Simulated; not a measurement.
# ScCu, HSE06: a self-consistent calculation at fixed positions

Program: an electronic-structure code (development build), plane waves with its own PAW datasets. The cell is a known structure type with other elements put in, at an estimated volume. It was generated, and needn't be a real material.

## Input

Lengths are in Å, energies in eV and positions fractional. Keys for the starting density, mixing and convergence are left out.

```yaml
crystal:
  lattice:
    - [3.128283, 0.0, 0.0]
    - [0.0, 3.128283, 0.0]
    - [0.0, 0.0, 3.128283]
  atoms:
    - { symbol: Sc, position: [0.5, 0.5, 0.5] }
    - { symbol: Cu, position: [0.0, 0.0, 0.0] }
kpoints:
  mp_grid: { grid: [4, 4, 4], shift: [0, 0, 0] }
magnetization:
  spin_polarized: false
scf:
  occupations: { method: fermi_dirac }
hamiltonian:
  pseudopotentials: { kind: paw }
  xc: hse06
basis:
  ecutwfc: 420
```

## Result

The hybrid ran on the mesh above. Its free energy and density were then corrected to a 6×6×6 mesh, by adding the change that a PBE run showed between the two meshes.

- Free energy: -8760.4186 eV per cell, -4380.2093 eV per atom (its zero depends on the PAW datasets)
- Valence electrons: 30
- k-points at the start of the run: 10
- Spin: not polarised

Electrons near each atom are the smooth valence density's integral over a sphere (radii in Å: Sc 1.40, Cu 1.40). The spheres may overlap, only waves up to 11 Å⁻¹ are summed, and the values aren't ionic charges.

| Atom | Electrons |
|---|---|
| Sc 1 | 9.52 |
| Cu 2 | 18.86 |

Long-wave Fourier components of the smooth valence density, as its integral over the cell times exp(-iG·r), in electrons:

| h k l | d, Å | Re | Im |
|---|---|---|---|
| 0 0 1 | 3.128 | 8.44 | 0.00 |
| 0 1 0 | 3.128 | 8.44 | 0.00 |
| 1 0 0 | 3.128 | 8.44 | 0.00 |
| 0 1 1 | 2.212 | 16.8 | 0.00 |
| 0 1 -1 | 2.212 | 16.8 | 0.00 |
| 1 0 1 | 2.212 | 16.8 | 0.00 |
| 1 0 -1 | 2.212 | 16.8 | 0.00 |
| 1 1 0 | 2.212 | 16.8 | 0.00 |
| 1 -1 0 | 2.212 | 16.8 | 0.00 |
| 1 1 1 | 1.806 | 6.83 | 0.00 |
| 1 1 -1 | 1.806 | 6.83 | 0.00 |
| 1 -1 1 | 1.806 | 6.83 | 0.00 |
| 1 -1 -1 | 1.806 | 6.83 | 0.00 |
| 0 0 2 | 1.564 | 11.6 | 0.00 |

This state isn't known to be the ground state.
